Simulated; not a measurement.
# C2H4Cl4, r2SCAN: a self-consistent calculation at fixed positions

Program: an electronic-structure code (development build), plane waves with its own PAW datasets. The cell is a known structure type with other elements put in, then strained and with its atoms displaced. It was generated, and needn't be a real material.

## Input

Lengths are in Å, energies in eV and positions fractional. Keys for the starting density, mixing and convergence are left out.

```yaml
crystal:
  lattice:
    - [7.682774, 0.053177, -0.034965]
    - [0.032591, 4.618376, 0.000286]
    - [-1.80527, -0.011996, 5.312891]
  atoms:
    - { symbol: C, position: [0.183464, 0.841257, 0.361589] }
    - { symbol: C, position: [0.806187, 0.358605, 0.656067] }
    - { symbol: H, position: [0.14749, 0.629781, 0.271639] }
    - { symbol: H, position: [0.860208, 0.106232, 0.719773] }
    - { symbol: H, position: [0.267841, 0.921353, 0.556219] }
    - { symbol: H, position: [0.733864, 0.369578, 0.428316] }
    - { symbol: Cl, position: [0.379398, 0.000553, 0.176566] }
    - { symbol: Cl, position: [0.630369, 0.483081, 0.839984] }
    - { symbol: Cl, position: [0.01326, 0.043451, 0.259524] }
    - { symbol: Cl, position: [0.970947, 0.555611, 0.719524] }
kpoints:
  mp_grid: { grid: [3, 4, 4], shift: [0.5, 0.5, 0.5] }
magnetization:
  spin_polarized: false
scf:
  occupations: { method: fermi_dirac, width: 0.017 }
  lower_state_search: "off"
hamiltonian:
  pseudopotentials: { kind: paw }
  xc: r2scan
basis:
  ecutwfc: 500
```

## Result

- Free energy: -4900.7850 eV per cell, -490.0785 eV per atom (its zero depends on the PAW datasets)
- Energy extrapolated to zero smearing: -4900.7850 eV per cell
- Valence electrons: 40
- k-points at the start of the run: 24
- Spin: not polarised

Electrons near each atom are the smooth valence density's integral over a sphere (radii in Å: C 1.06, H 0.66, Cl 1.28). The spheres may overlap, only waves up to 11 Å⁻¹ are summed, and the values aren't ionic charges.

| Atom | Electrons |
|---|---|
| C 1 | 4.41 |
| C 2 | 4.36 |
| H 3 | 0.86 |
| H 4 | 0.71 |
| H 5 | 0.80 |
| H 6 | 0.73 |
| Cl 7 | 6.10 |
| Cl 8 | 6.14 |
| Cl 9 | 6.68 |
| Cl 10 | 6.76 |

Long-wave Fourier components of the smooth valence density, as its integral over the cell times exp(-iG·r), in electrons:

| h k l | d, Å | Re | Im |
|---|---|---|---|
| 1 0 0 | 7.263 | 6.86 | 0.94 |
| 0 0 1 | 5.305 | -1.54 | -0.27 |
| 1 0 -1 | 5.159 | 7.09 | 0.21 |
| 0 1 0 | 4.618 | 0.16 | -0.12 |
| 1 1 0 | 3.921 | 5.69 | -10.1 |
| 1 -1 0 | 3.874 | -5.73 | -11.7 |
| 1 0 1 | 3.742 | -16.7 | 0.59 |
| 2 0 0 | 3.631 | 2.72 | 0.66 |
| 2 0 -1 | 3.591 | 1.34 | 0.55 |
| 0 1 1 | 3.483 | 1.85 | -16.5 |
| 0 1 -1 | 3.483 | -1.84 | 15.5 |
| 1 1 -1 | 3.457 | -2.15 | 2.40 |
| 1 -1 -1 | 3.425 | 2.19 | 2.83 |
| 1 1 1 | 2.917 | -2.28 | -2.62 |

This state isn't known to be the ground state.
